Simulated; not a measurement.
# Te8Fe2Ba2, a composed functional: a self-consistent calculation at fixed positions

Program: an electronic-structure code (development build), plane waves with its own PAW datasets. The cell is a known structure type with other elements put in, at an estimated volume. It was generated, and needn't be a real material.

## Input

Lengths are in Å, energies in eV and positions fractional. Keys for the starting density, mixing and convergence are left out.

```yaml
crystal:
  lattice:
    - [-7.369028, 0.0, 0.0]
    - [0.0, 0.0, 5.355619]
    - [0.0, 9.393174, 2.677809]
  atoms:
    - { symbol: Te, position: [0.9926, 0.0799, 0.8402] }
    - { symbol: Te, position: [0.4926, 0.9201, 0.1598] }
    - { symbol: Te, position: [0.2764, 0.669, 0.662] }
    - { symbol: Te, position: [0.7764, 0.331, 0.338] }
    - { symbol: Fe, position: [0.99884, 0.58647, 0.82706] }
    - { symbol: Fe, position: [0.49884, 0.41353, 0.17294] }
    - { symbol: Ba, position: [0.54, 0.15076, 0.69848] }
    - { symbol: Ba, position: [0.04, 0.84924, 0.30152] }
    - { symbol: Te, position: [0.801, 0.6989, 0.6022] }
    - { symbol: Te, position: [0.301, 0.3011, 0.3978] }
    - { symbol: Te, position: [0.1645, 0.4689, 0.0622] }
    - { symbol: Te, position: [0.6645, 0.5311, 0.9378] }
kpoints:
  mp_grid: { grid: [3, 4, 2], shift: [0.0, 0.0, 0.0] }
magnetization:
  spin_polarized: false
scf:
  occupations: { method: fermi_dirac }
  lower_state_search: "off"
hamiltonian:
  pseudopotentials: { kind: paw }
  xc: { exchange: { rpw86: 0.48, rpbe: 0.52 }, correlation: lyp }
basis:
  ecutwfc: 420
```

## Result

- Free energy: -76988.4928 eV per cell, -6415.7077 eV per atom (its zero depends on the PAW datasets)
- Energy extrapolated to zero smearing: -76988.1582 eV per cell
- Valence electrons: 180
- k-points at the start of the run: 12
- Spin: not polarised

Electrons near each atom are the smooth valence density's integral over a sphere (radii in Å: Te 1.40, Fe 1.40, Ba 1.40). The spheres may overlap, only waves up to 11 Å⁻¹ are summed, and the values aren't ionic charges.

| Atom | Electrons |
|---|---|
| Te 1 | 14.07 |
| Te 2 | 14.07 |
| Te 3 | 14.13 |
| Te 4 | 14.13 |
| Fe 5 | 15.77 |
| Fe 6 | 15.77 |
| Ba 7 | 7.41 |
| Ba 8 | 7.41 |
| Te 9 | 14.17 |
| Te 10 | 14.17 |
| Te 11 | 14.14 |
| Te 12 | 14.14 |

Long-wave Fourier components of the smooth valence density, as its integral over the cell times exp(-iG·r), in electrons:

| h k l | d, Å | Re | Im |
|---|---|---|---|
| 0 0 1 | 9.393 | 12.8 | 0.00 |
| 1 0 1 | 5.798 | -6.14 | 31.4 |
| 1 0 -1 | 5.798 | 6.14 | -31.4 |
| 0 1 0 | 5.150 | -40.2 | 0.00 |
| 0 1 1 | 5.150 | -40.2 | 0.00 |
| 0 0 2 | 4.697 | -22.2 | 0.00 |
| 1 1 0 | 4.221 | -2.27 | 12.2 |
| 1 1 1 | 4.221 | 2.27 | -12.2 |
| 1 -1 0 | 4.221 | 2.27 | -12.2 |
| 1 -1 -1 | 4.221 | -2.27 | 12.2 |
| 0 1 2 | 4.070 | 16.2 | 0.00 |
| 0 1 -1 | 4.070 | 16.2 | 0.00 |
| 1 0 2 | 3.961 | -12.9 | 36.4 |
| 1 0 -2 | 3.961 | 12.9 | -36.4 |

This state isn't known to be the ground state.
